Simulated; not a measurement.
# CsF3V, a composed functional: a self-consistent calculation at fixed positions

Program: an electronic-structure code (development build), plane waves with its own PAW datasets. The cell is a known structure type with other elements put in, then strained and with its atoms displaced. It was generated, and needn't be a real material.

## Input

Lengths are in Å, energies in eV and positions fractional. Keys for the starting density, mixing and convergence are left out.

```yaml
crystal:
  lattice:
    - [4.221695, 0.009715, -0.008851]
    - [0.009715, 4.212876, 0.010712]
    - [-0.008851, 0.010712, 4.198291]
  atoms:
    - { symbol: Cs, position: [0.001664, 0.985817, 0.999322] }
    - { symbol: F, position: [0.493591, 0.498481, 0.976179] }
    - { symbol: F, position: [0.993274, 0.505641, 0.508572] }
    - { symbol: F, position: [0.490882, 0.993407, 0.508695] }
    - { symbol: V, position: [0.493589, 0.507827, 0.495694], spin: 2.0 }
kpoints:
  mp_grid: { grid: [4, 4, 4], shift: [0, 0, 0] }
magnetization:
  spin_polarized: true
scf:
  occupations: { method: fermi_dirac }
hamiltonian:
  pseudopotentials: { kind: paw }
  xc:
    exchange: pbe
    correlation: pbe
    exx: { coeff: 0.299, omega: 0.289 }
basis:
  ecutwfc: 420
```

## Result

- Free energy: -11018.4756 eV per cell, -2203.6951 eV per atom (its zero depends on the PAW datasets)
- Energy extrapolated to zero smearing: -11018.4756 eV per cell
- Valence electrons: 43
- k-points at the start of the run: 36
- Spin: collinear
- Total spin moment of the cell: about 3.0 μB

Electrons near each atom are the smooth valence density's integral over a sphere (radii in Å: Cs 1.40, F 0.96, V 1.40). The spheres may overlap, only waves up to 11 Å⁻¹ are summed, and the values aren't ionic charges. The spin moments are the program's own, from other spheres that don't overlap.

| Atom | Electrons | Spin moment, μB |
|---|---|---|
| Cs 1 | 6.75 | 0.00 |
| F 2 | 6.79 | 0.02 |
| F 3 | 6.78 | 0.02 |
| F 4 | 6.78 | 0.02 |
| V 5 | 12.16 | 2.23 |

Long-wave Fourier components of the smooth valence density, as its integral over the cell times exp(-iG·r), in electrons:

| h k l | d, Å | Re | Im |
|---|---|---|---|
| 1 0 0 | 4.222 | -11.3 | -0.80 |
| 0 1 0 | 4.213 | -11.3 | 1.37 |
| 0 0 1 | 4.198 | -11.3 | 1.38 |
| 1 1 0 | 2.989 | 5.80 | -0.16 |
| 1 0 -1 | 2.983 | 5.80 | 0.77 |
| 0 1 1 | 2.981 | 5.80 | -1.22 |
| 1 -1 0 | 2.975 | 5.71 | 0.11 |
| 1 0 1 | 2.971 | 5.81 | -0.43 |
| 0 1 -1 | 2.966 | 5.76 | -0.04 |
| 1 1 1 | 2.436 | 8.96 | 0.97 |
| 1 -1 -1 | 2.435 | 8.98 | -0.23 |
| 1 1 -1 | 2.434 | 8.97 | 0.94 |
| 1 -1 1 | 2.420 | 8.95 | -0.20 |
| 2 0 0 | 2.111 | 19.8 | 1.67 |

This state isn't known to be the ground state.
